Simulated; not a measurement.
# F6Cs2Cu, r2SCAN: a self-consistent calculation at fixed positions

Program: an electronic-structure code (development build), plane waves with its own PAW datasets. The cell is a slab in vacuum. It was generated, and needn't be a real material.

## Input

Lengths are in Å, energies in eV and positions fractional. Keys for the starting density, mixing and convergence are left out.

```yaml
crystal:
  lattice:
    - [6.188685, 0.0, 0.0]
    - [3.148827, -5.372287, 0.0]
    - [0.0, 0.0, 19.57888058]
  atoms:
    - { symbol: F, position: [0.045801, 0.026296, 0.55423904] }
    - { symbol: F, position: [0.278981, 0.311512, 0.44925118] }
    - { symbol: F, position: [0.376385, 0.096579, 0.54883468] }
    - { symbol: F, position: [0.279382, 0.933789, 0.44805629] }
    - { symbol: F, position: [0.903563, 0.318151, 0.45040706] }
    - { symbol: F, position: [0.018733, 0.449255, 0.54646749] }
    - { symbol: Cs, position: [0.489653, 0.491166, 0.56585873] }
    - { symbol: Cs, position: [0.81745, 0.853483, 0.43414127] }
    - { symbol: Cu, position: [0.129356, 0.186422, 0.49936047] }
kpoints:
  mp_grid: { grid: [4, 4, 1], shift: [0.5, 0.5, 0.0] }
magnetization:
  spin_polarized: true
scf:
  occupations: { method: gaussian, width: 0.0193 }
hamiltonian:
  pseudopotentials: { kind: paw }
  xc: r2scan
efield:
  axis: 3
  dipole_correction: true
basis:
  ecutwfc: 500
```

## Result

- Free energy: -22861.2596 eV per cell, -2540.1400 eV per atom (its zero depends on the PAW datasets)
- Energy extrapolated to zero smearing: -22861.2596 eV per cell
- Valence electrons: 79
- k-points at the start of the run: 8
- Spin: collinear
- Total spin moment of the cell: about 1.0 μB

Electrons near each atom are the smooth valence density's integral over a sphere (radii in Å: F 0.96, Cs 1.40, Cu 1.40). The spheres may overlap, only waves up to 11 Å⁻¹ are summed, and the values aren't ionic charges. The spin moments are the program's own, from other spheres that don't overlap.

| Atom | Electrons | Spin moment, μB |
|---|---|---|
| F 1 | 6.79 | 0.14 |
| F 2 | 6.75 | 0.17 |
| F 3 | 6.81 | -0.02 |
| F 4 | 6.79 | 0.09 |
| F 5 | 6.93 | -0.01 |
| F 6 | 6.79 | 0.07 |
| Cs 7 | 6.69 | 0.00 |
| Cs 8 | 6.69 | 0.00 |
| Cu 9 | 23.55 | 0.52 |

Long-wave Fourier components of the smooth valence density, as its integral over the cell times exp(-iG·r), in electrons:

| h k l | d, Å | Re | Im |
|---|---|---|---|
| 0 0 1 | 19.579 | -74.6 | -0.19 |
| 0 0 2 | 9.789 | 62.5 | 0.34 |
| 0 0 3 | 6.526 | -45.5 | -0.43 |
| 1 1 0 | 5.386 | -13.6 | -24.0 |
| 0 1 0 | 5.372 | 10.7 | -27.4 |
| 1 0 0 | 5.339 | 19.2 | -23.7 |
| 1 1 1 | 5.193 | 13.9 | 26.3 |
| 1 1 -1 | 5.193 | 12.9 | 21.1 |
| 0 1 1 | 5.181 | -9.27 | 24.7 |
| 0 1 -1 | 5.181 | -11.6 | 29.0 |
| 1 0 1 | 5.151 | -17.4 | 21.5 |
| 1 0 -1 | 5.151 | -20.4 | 24.8 |
| 0 0 4 | 4.895 | 27.2 | 0.45 |
| 1 1 2 | 4.719 | -13.5 | -27.0 |

This state isn't known to be the ground state.
